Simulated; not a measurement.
# Sn2K4Au7, r2SCAN: a self-consistent calculation at fixed positions

Program: an electronic-structure code (development build), plane waves with its own PAW datasets. The cell is a known structure type with other elements put in, then strained and with its atoms displaced. It was generated, and needn't be a real material.

## Input

Lengths are in Å, energies in eV and positions fractional. Keys for the starting density, mixing and convergence are left out.

```yaml
crystal:
  lattice:
    - [6.830753, 0.063614, 0.085332]
    - [-3.360285, 5.781947, -0.083171]
    - [-3.275349, 1.839426, 9.835292]
  atoms:
    - { symbol: Sn, position: [0.440718, 0.551803, 0.349996] }
    - { symbol: Sn, position: [0.549637, 0.457542, 0.641957] }
    - { symbol: K, position: [0.804834, 0.180626, 0.433011] }
    - { symbol: K, position: [0.197729, 0.811098, 0.564898] }
    - { symbol: Au, position: [0.986439, 0.994017, 0.995106] }
    - { symbol: Au, position: [0.788037, 0.199727, 0.762977] }
    - { symbol: Au, position: [0.801048, 0.813669, 0.754098] }
    - { symbol: Au, position: [0.196927, 0.211851, 0.769246] }
    - { symbol: Au, position: [0.20933, 0.785029, 0.231508] }
    - { symbol: Au, position: [0.806075, 0.779829, 0.235972] }
    - { symbol: Au, position: [0.216665, 0.200987, 0.225735] }
    - { symbol: K, position: [0.685763, 0.310053, 0.059083] }
    - { symbol: K, position: [0.319188, 0.676806, 0.936136] }
kpoints:
  mp_grid: { grid: [3, 3, 2], shift: [0.0, 0.5, 0.5] }
magnetization:
  spin_polarized: false
scf:
  occupations: { method: cold, width: 0.0475 }
  lower_state_search: "off"
hamiltonian:
  pseudopotentials: { kind: paw }
  xc: r2scan
basis:
  ecutwfc: 500
```

## Result

- Free energy: -110396.1897 eV per cell, -8492.0146 eV per atom (its zero depends on the PAW datasets)
- Energy extrapolated to zero smearing: -110396.1885 eV per cell
- Valence electrons: 197
- k-points at the start of the run: 9
- Spin: not polarised

Electrons near each atom are the smooth valence density's integral over a sphere (radii in Å: Sn 1.40, K 1.40, Au 1.40). The spheres may overlap, only waves up to 11 Å⁻¹ are summed, and the values aren't ionic charges.

| Atom | Electrons |
|---|---|
| Sn 1 | 12.40 |
| Sn 2 | 12.36 |
| K 3 | 7.80 |
| K 4 | 7.80 |
| Au 5 | 17.85 |
| Au 6 | 17.89 |
| Au 7 | 17.96 |
| Au 8 | 17.90 |
| Au 9 | 17.90 |
| Au 10 | 17.87 |
| Au 11 | 17.89 |
| K 12 | 7.80 |
| K 13 | 7.80 |

Long-wave Fourier components of the smooth valence density, as its integral over the cell times exp(-iG·r), in electrons:

| h k l | d, Å | Re | Im |
|---|---|---|---|
| 0 0 1 | 9.888 | 12.9 | 0.48 |
| 1 0 0 | 5.838 | 21.0 | 0.28 |
| 0 1 0 | 5.719 | 21.0 | 1.27 |
| 1 -1 -1 | 5.699 | 21.5 | -1.69 |
| 1 -1 0 | 5.487 | 51.4 | 2.45 |
| 1 0 -1 | 5.485 | 50.5 | -2.88 |
| 0 1 1 | 5.386 | 49.3 | 2.00 |
| 0 0 2 | 4.944 | -63.7 | -2.91 |
| 1 0 1 | 4.668 | -5.48 | 0.39 |
| 0 1 -1 | 4.606 | -5.89 | -5.69 |
| 1 -1 -2 | 4.526 | -5.39 | 1.76 |
| 1 -1 1 | 4.222 | -2.70 | 1.70 |
| 1 0 -2 | 4.167 | -6.35 | 0.81 |
| 0 1 2 | 4.123 | -2.80 | -0.30 |

This state isn't known to be the ground state.
